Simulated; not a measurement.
# S2CeAg2Li3TbBi2, r2SCAN: a self-consistent calculation at fixed positions

Program: an electronic-structure code (development build), plane waves with its own PAW datasets. The cell is a stack of two films. It was generated, and needn't be a real material.

## Input

Lengths are in Å, energies in eV and positions fractional. Keys for the starting density, mixing and convergence are left out.

```yaml
crystal:
  lattice:
    - [8.894133, 0.12598, 0.094196]
    - [1.24013, 4.460711, 0.024254]
    - [0.074202, 0.01868, 7.027096]
  atoms:
    - { symbol: S, position: [0.285908, 0.213129, 0.251053] }
    - { symbol: S, position: [0.691751, 0.513227, 0.147408] }
    - { symbol: Ce, position: [0.98294, 0.873946, 0.213688] }
    - { symbol: Ag, position: [0.390739, 0.678073, 0.098783] }
    - { symbol: Ag, position: [0.586526, 0.052088, 0.300717] }
    - { symbol: Li, position: [0.251235, 0.216707, 0.668882] }
    - { symbol: Li, position: [0.863374, 0.413489, 0.479534] }
    - { symbol: Li, position: [0.066087, 0.809995, 0.572967] }
    - { symbol: Tb, position: [0.67577, 0.007225, 0.835398] }
    - { symbol: Bi, position: [0.952679, 0.357033, 0.892851] }
    - { symbol: Bi, position: [0.401655, 0.638826, 0.786806] }
kpoints:
  mp_grid: { grid: [2, 4, 3], shift: [0.5, 0.5, 0.0] }
magnetization:
  spin_polarized: false
scf:
  occupations: { method: fermi_dirac }
  lower_state_search: standard
hamiltonian:
  pseudopotentials: { kind: paw }
  xc: r2scan
basis:
  ecutwfc: 500
```

## Result

- Free energy: -58999.0755 eV per cell, -5363.5523 eV per atom (its zero depends on the PAW datasets)
- Energy extrapolated to zero smearing: -58998.8195 eV per cell
- Valence electrons: 120
- k-points at the start of the run: 12
- Spin: not polarised

Electrons near each atom are the smooth valence density's integral over a sphere (radii in Å: S 1.32, Ce 1.40, Ag 1.40, Li 1.40, Tb 1.40, Bi 1.40). The spheres may overlap, only waves up to 11 Å⁻¹ are summed, and the values aren't ionic charges.

| Atom | Electrons |
|---|---|
| S 1 | 5.19 |
| S 2 | 5.28 |
| Ce 3 | 9.28 |
| Ag 4 | 18.44 |
| Ag 5 | 17.97 |
| Li 6 | 2.60 |
| Li 7 | 2.54 |
| Li 8 | 2.56 |
| Tb 9 | 16.69 |
| Bi 10 | 12.96 |
| Bi 11 | 13.27 |

Long-wave Fourier components of the smooth valence density, as its integral over the cell times exp(-iG·r), in electrons:

| h k l | d, Å | Re | Im |
|---|---|---|---|
| 1 0 0 | 8.534 | -23.8 | 8.66 |
| 0 0 1 | 7.026 | 29.7 | -6.84 |
| 1 0 1 | 5.475 | -8.23 | 7.45 |
| 1 0 -1 | 5.374 | -2.55 | -7.19 |
| 1 1 0 | 4.492 | 5.32 | 6.42 |
| 0 1 0 | 4.443 | 10.0 | 8.32 |
| 2 0 0 | 4.267 | 13.1 | 7.52 |
| 1 1 1 | 3.811 | 17.9 | -8.42 |
| 0 1 1 | 3.763 | -6.30 | -0.09 |
| 1 1 -1 | 3.759 | 5.72 | -11.5 |
| 0 1 -1 | 3.747 | -12.0 | 18.0 |
| 2 0 1 | 3.678 | -2.27 | 6.15 |
| 2 1 0 | 3.630 | -20.1 | -28.9 |
| 2 0 -1 | 3.617 | 8.11 | 22.4 |

This state isn't known to be the ground state.
